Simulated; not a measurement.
# O2Na5CuSe, PBE +U: a self-consistent calculation at fixed positions

Program: an electronic-structure code (development build), plane waves with its own PAW datasets. The cell is a known structure type with other elements put in, then strained and with its atoms displaced. It was generated, and needn't be a real material.

## Input

Lengths are in Å, energies in eV and positions fractional. Keys for the starting density, mixing and convergence are left out.

```yaml
crystal:
  lattice:
    - [4.468885, -0.003587, -0.030152]
    - [-0.003587, 4.452208, 0.048978]
    - [-0.054287, 0.088181, 7.998211]
  atoms:
    - { symbol: O, position: [0.986073, 0.997008, 0.211933] }
    - { symbol: O, position: [0.995962, 0.004809, 0.786518] }
    - { symbol: Na, position: [0.471638, 0.986795, 0.257254] }
    - { symbol: Na, position: [0.992377, 0.527248, 0.264088] }
    - { symbol: Na, position: [0.495244, 0.013242, 0.737485] }
    - { symbol: Na, position: [0.005491, 0.505558, 0.726234] }
    - { symbol: Cu, position: [0.01698, 0.009734, 0.002246], spin: 1.0 }
    - { symbol: Na, position: [0.999071, 0.991414, 0.482196] }
    - { symbol: Se, position: [0.491374, 0.502968, 0.482073] }
kpoints:
  mp_grid: { grid: [4, 4, 3], shift: [0.0, 0.5, 0.0] }
magnetization:
  spin_polarized: true
scf:
  occupations: { method: fermi_dirac }
hamiltonian:
  pseudopotentials: { kind: paw }
  xc: pbe
  hubbard:
    sites: [{ species: Cu, l: d, u_eff: 1.79 }]
    projectors: all-electron-ortho-atomic
basis:
  ecutwfc: 420
```

## Result

- Free energy: -20665.3096 eV per cell, -2296.1455 eV per atom (its zero depends on the PAW datasets)
- Energy extrapolated to zero smearing: -20665.3096 eV per cell
- Valence electrons: 92
- k-points at the start of the run: 24
- Spin: collinear, with every site's spin moment under 0.01 μB

Electrons near each atom are the smooth valence density's integral over a sphere (radii in Å: O 0.95, Na 1.40, Cu 1.40, Se 1.40). The spheres may overlap, only waves up to 11 Å⁻¹ are summed, and the values aren't ionic charges.

| Atom | Electrons |
|---|---|
| O 1 | 5.78 |
| O 2 | 5.71 |
| Na 3 | 8.51 |
| Na 4 | 8.53 |
| Na 5 | 8.46 |
| Na 6 | 8.45 |
| Cu 7 | 19.81 |
| Na 8 | 8.47 |
| Se 9 | 15.11 |

Eigenvalues of the Hubbard occupation matrices (spin up; spin down):

- Cu 7 3d: 0.81 0.99 0.99 1.00 1.00; 0.81 0.99 0.99 1.00 1.00

Long-wave Fourier components of the smooth valence density, as its integral over the cell times exp(-iG·r), in electrons:

| h k l | d, Å | Re | Im |
|---|---|---|---|
| 0 0 1 | 7.996 | -5.62 | -2.98 |
| 1 0 0 | 4.469 | 21.8 | -3.33 |
| 0 1 0 | 4.451 | 21.8 | 1.13 |
| 0 0 2 | 3.998 | -2.57 | 2.60 |
| 0 1 1 | 3.926 | 27.2 | -1.41 |
| 1 0 -1 | 3.923 | 23.3 | -1.13 |
| 1 0 1 | 3.878 | 22.6 | -0.58 |
| 0 1 -1 | 3.853 | 22.1 | -2.09 |
| 1 -1 0 | 3.156 | 15.3 | -2.50 |
| 1 1 0 | 3.151 | 15.2 | -1.29 |
| 0 1 2 | 3.008 | 1.36 | -2.73 |
| 1 0 -2 | 3.000 | 2.06 | 0.48 |
| 1 -1 -1 | 2.961 | 2.73 | 1.45 |
| 1 0 2 | 2.960 | 2.44 | -3.05 |

This state isn't known to be the ground state.
